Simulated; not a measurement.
# Sn8H2Ce2, PBE: a self-consistent calculation at fixed positions

Program: an electronic-structure code (development build), plane waves with its own PAW datasets. The cell is a known structure type with other elements put in, then strained and with its atoms displaced. It was generated, and needn't be a real material.

## Input

Lengths are in Å, energies in eV and positions fractional. Keys for the starting density, mixing and convergence are left out.

```yaml
crystal:
  lattice:
    - [-0.018358, 6.965923, -0.050589]
    - [6.944962, -0.018358, 0.045829]
    - [3.424675, 3.516422, -5.653788]
  atoms:
    - { symbol: Sn, position: [0.703017, 0.528074, 0.268455] }
    - { symbol: Sn, position: [0.527216, 0.01407, 0.283291] }
    - { symbol: Sn, position: [0.025689, 0.201416, 0.278385] }
    - { symbol: Sn, position: [0.210138, 0.698731, 0.275459] }
    - { symbol: Sn, position: [0.794213, 0.292523, 0.731446] }
    - { symbol: Sn, position: [0.969876, 0.794157, 0.721078] }
    - { symbol: Sn, position: [0.470526, 0.977584, 0.732053] }
    - { symbol: Sn, position: [0.297012, 0.486072, 0.720504] }
    - { symbol: H, position: [0.247578, 0.243112, 0.502281] }
    - { symbol: H, position: [0.756982, 0.762257, 0.490472] }
    - { symbol: Ce, position: [0.992278, 0.999191, 0.998437] }
    - { symbol: Ce, position: [0.502684, 0.502057, 0.000238] }
kpoints:
  mp_grid: { grid: [3, 3, 3], shift: [0.0, 0.5, 0.0] }
magnetization:
  spin_polarized: false
scf:
  occupations: { method: fermi_dirac }
  lower_state_search: "off"
hamiltonian:
  pseudopotentials: { kind: paw }
  xc: pbe
basis:
  ecutwfc: 420
```

## Result

- Free energy: -61372.6518 eV per cell, -5114.3876 eV per atom (its zero depends on the PAW datasets)
- Energy extrapolated to zero smearing: -61372.3706 eV per cell
- Valence electrons: 138
- k-points at the start of the run: 14
- Spin: not polarised

Electrons near each atom are the smooth valence density's integral over a sphere (radii in Å: Sn 1.40, H 0.66, Ce 1.40). The spheres may overlap, only waves up to 11 Å⁻¹ are summed, and the values aren't ionic charges.

| Atom | Electrons |
|---|---|
| Sn 1 | 12.25 |
| Sn 2 | 12.24 |
| Sn 3 | 12.22 |
| Sn 4 | 12.23 |
| Sn 5 | 12.25 |
| Sn 6 | 12.26 |
| Sn 7 | 12.24 |
| Sn 8 | 12.22 |
| H 9 | 0.52 |
| H 10 | 0.52 |
| Ce 11 | 9.56 |
| Ce 12 | 9.57 |

Long-wave Fourier components of the smooth valence density, as its integral over the cell times exp(-iG·r), in electrons:

| h k l | d, Å | Re | Im |
|---|---|---|---|
| 1 0 1 | 5.969 | -0.43 | 1.91 |
| 0 1 0 | 5.952 | 0.10 | 1.74 |
| 1 0 0 | 5.891 | -0.67 | 0.70 |
| 0 1 1 | 5.882 | -0.01 | 0.13 |
| 0 0 1 | 5.651 | 1.36 | 0.16 |
| 1 -1 0 | 4.931 | -7.05 | 2.08 |
| 1 1 1 | 4.905 | -7.47 | -0.41 |
| 1 -1 1 | 3.752 | 15.4 | -1.66 |
| 1 1 2 | 3.706 | 15.2 | -0.01 |
| 1 1 0 | 3.703 | 14.0 | -0.28 |
| 1 -1 -1 | 3.679 | 12.2 | 0.46 |
| 2 0 1 | 3.483 | -20.1 | 0.53 |
| 0 2 1 | 3.472 | -16.5 | -0.19 |
| 1 0 2 | 3.334 | 0.28 | -1.21 |

This state isn't known to be the ground state.
